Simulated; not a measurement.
# SrIr3, r2SCAN: a self-consistent calculation at fixed positions

Program: an electronic-structure code (development build), plane waves with its own PAW datasets. The cell is a known structure type with other elements put in, at an estimated volume. It was generated, and needn't be a real material.

## Input

Lengths are in Å, energies in eV and positions fractional. Keys for the starting density, mixing and convergence are left out.

```yaml
crystal:
  lattice:
    - [4.10611226, 0.0, 0.0]
    - [0.0, 4.10611226, 0.0]
    - [0.0, 0.0, 4.10611226]
  atoms:
    - { symbol: Sr, position: [0.0, 0.0, 0.0] }
    - { symbol: Ir, position: [0.0, 0.5, 0.5] }
    - { symbol: Ir, position: [0.5, 0.0, 0.5] }
    - { symbol: Ir, position: [0.5, 0.5, 0.0] }
kpoints:
  mp_grid: { grid: [5, 5, 5], shift: [0.0, 0.0, 0.0] }
magnetization:
  spin_polarized: false
scf:
  occupations: { method: fermi_dirac, width: 0.0658 }
  lower_state_search: "off"
hamiltonian:
  pseudopotentials: { kind: paw }
  xc: r2scan
basis:
  ecutwfc: 500
```

## Result

- Free energy: -39399.5132 eV per cell, -9849.8783 eV per atom (its zero depends on the PAW datasets)
- Energy extrapolated to zero smearing: -39399.4872 eV per cell
- Valence electrons: 61
- k-points at the start of the run: 10
- Spin: not polarised

Electrons near each atom are the smooth valence density's integral over a sphere (radii in Å: Sr 1.40, Ir 1.40). The spheres may overlap, only waves up to 11 Å⁻¹ are summed, and the values aren't ionic charges.

| Atom | Electrons |
|---|---|
| Sr 1 | 8.55 |
| Ir 2 | 15.91 |
| Ir 3 | 15.91 |
| Ir 4 | 15.91 |

Long-wave Fourier components of the smooth valence density, as its integral over the cell times exp(-iG·r), in electrons:

| h k l | d, Å | Re | Im |
|---|---|---|---|
| 0 0 1 | 4.106 | -6.18 | 0.00 |
| 0 1 0 | 4.106 | -6.18 | 0.00 |
| 1 0 0 | 4.106 | -6.18 | 0.00 |
| 0 1 1 | 2.904 | -5.16 | 0.00 |
| 0 1 -1 | 2.904 | -5.16 | 0.00 |
| 1 0 1 | 2.904 | -5.16 | 0.00 |
| 1 0 -1 | 2.904 | -5.16 | 0.00 |
| 1 1 0 | 2.904 | -5.16 | 0.00 |
| 1 -1 0 | 2.904 | -5.16 | 0.00 |
| 1 1 1 | 2.371 | 25.8 | 0.00 |
| 1 1 -1 | 2.371 | 25.8 | 0.00 |
| 1 -1 1 | 2.371 | 25.8 | 0.00 |
| 1 -1 -1 | 2.371 | 25.8 | 0.00 |
| 0 0 2 | 2.053 | 20.3 | 0.00 |

This state isn't known to be the ground state.
